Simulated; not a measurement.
# Au2Ta2F8, a composed functional: a self-consistent calculation at fixed positions

Program: an electronic-structure code (development build), plane waves with its own PAW datasets. The cell is a known structure type with other elements put in, at an estimated volume. It was generated, and needn't be a real material.

## Input

Lengths are in Å, energies in eV and positions fractional. Keys for the starting density, mixing and convergence are left out.

```yaml
crystal:
  lattice:
    - [3.860394, 0.0, 0.0]
    - [1.930197, -7.408085, 0.0]
    - [0.0, 0.0, -5.542711]
  atoms:
    - { symbol: Au, position: [0.3183, 0.3634, 0.75] }
    - { symbol: Au, position: [0.6817, 0.6366, 0.25] }
    - { symbol: Ta, position: [0.0819, 0.8362, 0.75] }
    - { symbol: Ta, position: [0.9181, 0.1638, 0.25] }
    - { symbol: F, position: [0.0, 0.0, 0.0] }
    - { symbol: F, position: [0.0, 0.0, 0.5] }
    - { symbol: F, position: [0.6105, 0.779, 0.75] }
    - { symbol: F, position: [0.3895, 0.221, 0.25] }
    - { symbol: F, position: [0.1763, 0.6474, 0.513] }
    - { symbol: F, position: [0.8237, 0.3526, 0.013] }
    - { symbol: F, position: [0.8237, 0.3526, 0.487] }
    - { symbol: F, position: [0.1763, 0.6474, 0.987] }
kpoints:
  mp_grid: { grid: [5, 3, 3], shift: [0.5, 0.0, 0.5] }
magnetization:
  spin_polarized: false
scf:
  occupations: { method: cold, width: 0.0317 }
  lower_state_search: "off"
hamiltonian:
  pseudopotentials: { kind: paw }
  xc: { exchange: r2scan, correlation: pbe }
basis:
  ecutwfc: 500
```

## Result

- Free energy: -52682.5484 eV per cell, -4390.2124 eV per atom (its zero depends on the PAW datasets)
- Energy extrapolated to zero smearing: -52682.5482 eV per cell
- Valence electrons: 120
- k-points at the start of the run: 16
- Spin: not polarised

Electrons near each atom are the smooth valence density's integral over a sphere (radii in Å: Au 1.40, Ta 1.40, F 0.96). The spheres may overlap, only waves up to 11 Å⁻¹ are summed, and the values aren't ionic charges.

| Atom | Electrons |
|---|---|
| Au 1 | 17.71 |
| Au 2 | 17.71 |
| Ta 3 | 12.44 |
| Ta 4 | 12.44 |
| F 5 | 6.98 |
| F 6 | 6.98 |
| F 7 | 6.86 |
| F 8 | 6.86 |
| F 9 | 6.80 |
| F 10 | 6.80 |
| F 11 | 6.80 |
| F 12 | 6.80 |

Long-wave Fourier components of the smooth valence density, as its integral over the cell times exp(-iG·r), in electrons:

| h k l | d, Å | Re | Im |
|---|---|---|---|
| 0 1 0 | 7.408 | -11.7 | 0.00 |
| 0 1 1 | 4.438 | -6.34 | 0.00 |
| 0 1 -1 | 4.438 | 6.34 | 0.00 |
| 1 0 0 | 3.736 | 15.6 | 0.00 |
| 1 1 0 | 3.736 | 15.6 | 0.00 |
| 0 2 0 | 3.704 | -17.6 | 0.00 |
| 1 0 1 | 3.098 | 23.3 | 0.00 |
| 1 0 -1 | 3.098 | -23.3 | 0.00 |
| 1 1 1 | 3.098 | -23.3 | 0.00 |
| 1 1 -1 | 3.098 | 23.3 | 0.00 |
| 0 2 1 | 3.080 | -37.8 | 0.00 |
| 0 2 -1 | 3.080 | 37.8 | 0.00 |
| 1 2 0 | 3.042 | 18.1 | 0.00 |
| 1 -1 0 | 3.042 | 18.1 | 0.00 |

This state isn't known to be the ground state.
